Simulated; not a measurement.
# Ni2Se2, PBEsol: a self-consistent calculation at fixed positions

Program: an electronic-structure code (development build), plane waves with its own PAW datasets. The cell is a known structure type with other elements put in, at an estimated volume. It was generated, and needn't be a real material.

## Input

Lengths are in Å, energies in eV and positions fractional. Keys for the starting density, mixing and convergence are left out.

```yaml
crystal:
  lattice:
    - [3.503744, 0.0, 0.0]
    - [-1.751872, 3.034334, 0.0]
    - [0.0, 0.0, 5.369563]
  atoms:
    - { symbol: Ni, position: [0.0, 0.0, 0.0], spin: 1.55, spin_axis: [-0.77565, -0.1957, 0.60006] }
    - { symbol: Ni, position: [0.0, 0.0, 0.5], spin: 1.55, spin_axis: [0.61713, -0.03577, 0.78605] }
    - { symbol: Se, position: [0.33333, 0.66667, 0.25] }
    - { symbol: Se, position: [0.66666, 0.33333, 0.75] }
kpoints:
  mp_grid: { grid: [6, 6, 4], shift: [0.0, 0.0, 0.0] }
magnetization:
  noncollinear: true
  spin_orbit: false
scf:
  occupations: { method: fermi_dirac }
hamiltonian:
  pseudopotentials: { kind: paw }
  xc: pbesol
basis:
  ecutwfc: 420
```

## Result

The moments were held by a constraint that the input above leaves out: spin_locking {"lock_directions": true}.

- Free energy: -22459.4201 eV per cell, -5614.8550 eV per atom (its zero depends on the PAW datasets)
- Energy extrapolated to zero smearing: -22459.3763 eV per cell
- Valence electrons: 68
- k-points at the start of the run: 21
- Spin: spinor wavefunctions, with every site's spin moment under 0.01 μB

Electrons near each atom are the smooth valence density's integral over a sphere (radii in Å: Ni 1.38, Se 1.40). The spheres may overlap, only waves up to 11 Å⁻¹ are summed, and the values aren't ionic charges.

| Atom | Electrons |
|---|---|
| Ni 1 | 17.97 |
| Ni 2 | 17.97 |
| Se 3 | 15.24 |
| Se 4 | 15.24 |

Long-wave Fourier components of the smooth valence density, as its integral over the cell times exp(-iG·r), in electrons:

| h k l | d, Å | Re | Im |
|---|---|---|---|
| 0 1 0 | 3.034 | 16.4 | 0.00 |
| 1 0 0 | 3.034 | 16.4 | 0.00 |
| 1 -1 0 | 3.034 | 16.4 | 0.00 |
| 0 0 2 | 2.685 | 5.65 | 0.00 |
| 0 1 1 | 2.642 | 17.2 | 0.00 |
| 0 1 -1 | 2.642 | -17.2 | 0.00 |
| 1 0 1 | 2.642 | -17.2 | 0.00 |
| 1 0 -1 | 2.642 | 17.2 | 0.00 |
| 1 -1 1 | 2.642 | 17.2 | 0.00 |
| 1 -1 -1 | 2.642 | -17.2 | 0.00 |
| 0 1 2 | 2.011 | 28.8 | 0.00 |
| 0 1 -2 | 2.011 | 28.8 | 0.00 |
| 1 0 2 | 2.011 | 28.8 | 0.00 |
| 1 0 -2 | 2.011 | 28.8 | 0.00 |
